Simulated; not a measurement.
# P2Sr2Nb2, a composed functional: a self-consistent calculation at fixed positions

Program: an electronic-structure code (development build), plane waves with its own PAW datasets. The cell is a known structure type with other elements put in, then strained and with its atoms displaced. It was generated, and needn't be a real material.

## Input

Lengths are in Å, energies in eV and positions fractional. Keys for the starting density, mixing and convergence are left out.

```yaml
crystal:
  lattice:
    - [4.300276, -0.032612, -0.002844]
    - [-2.178381, 3.709882, 0.071442]
    - [-0.005309, 0.150921, 8.026104]
  atoms:
    - { symbol: P, position: [0.324891, 0.637929, 0.267021] }
    - { symbol: P, position: [0.643663, 0.316652, 0.762327] }
    - { symbol: Sr, position: [0.009847, 0.955607, 0.001905] }
    - { symbol: Sr, position: [0.963784, 0.006114, 0.49055] }
    - { symbol: Nb, position: [0.336674, 0.663611, 0.753345] }
    - { symbol: Nb, position: [0.700974, 0.32527, 0.24773] }
kpoints:
  mp_grid: { grid: [3, 3, 1], shift: [0, 0, 0] }
magnetization:
  spin_polarized: false
scf:
  occupations: { method: gaussian, width: 0.0138 }
hamiltonian:
  pseudopotentials: { kind: paw }
  xc: { preset: r2scan0, exx: 0.285 }
basis:
  ecutwfc: 500
```

## Result

The hybrid ran on the mesh above. Its free energy and density were then corrected to a 5×5×3 mesh, by adding the change that an r2SCAN run showed between the two meshes.

- Free energy: -17751.3076 eV per cell, -2958.5513 eV per atom (its zero depends on the PAW datasets)
- Valence electrons: 56
- k-points at the start of the run: 5
- Spin: not polarised

Electrons near each atom are the smooth valence density's integral over a sphere (radii in Å: P 1.39, Sr 1.40, Nb 1.40). The spheres may overlap, only waves up to 11 Å⁻¹ are summed, and the values aren't ionic charges.

| Atom | Electrons |
|---|---|
| P 1 | 4.92 |
| P 2 | 4.85 |
| Sr 3 | 8.23 |
| Sr 4 | 8.24 |
| Nb 5 | 11.50 |
| Nb 6 | 11.57 |

Long-wave Fourier components of the smooth valence density, as its integral over the cell times exp(-iG·r), in electrons:

| h k l | d, Å | Re | Im |
|---|---|---|---|
| 0 0 1 | 8.022 | 0.30 | -0.62 |
| 0 0 2 | 4.011 | -10.9 | 1.85 |
| 1 -1 0 | 3.740 | -1.08 | 1.21 |
| 1 0 0 | 3.691 | 1.72 | 1.48 |
| 0 1 0 | 3.691 | 0.41 | 0.67 |
| 1 -1 -1 | 3.416 | 7.74 | -4.86 |
| 0 1 1 | 3.402 | -9.85 | 1.14 |
| 1 0 1 | 3.377 | 10.1 | -3.69 |
| 1 -1 1 | 3.365 | -8.18 | -2.07 |
| 1 0 -1 | 3.330 | -10.0 | 1.21 |
| 0 1 -1 | 3.306 | 9.22 | 1.63 |
| 0 1 2 | 2.769 | 15.4 | 1.51 |
| 1 -1 -2 | 2.763 | 17.0 | -1.57 |
| 1 0 2 | 2.741 | 15.0 | 0.25 |

This state isn't known to be the ground state.
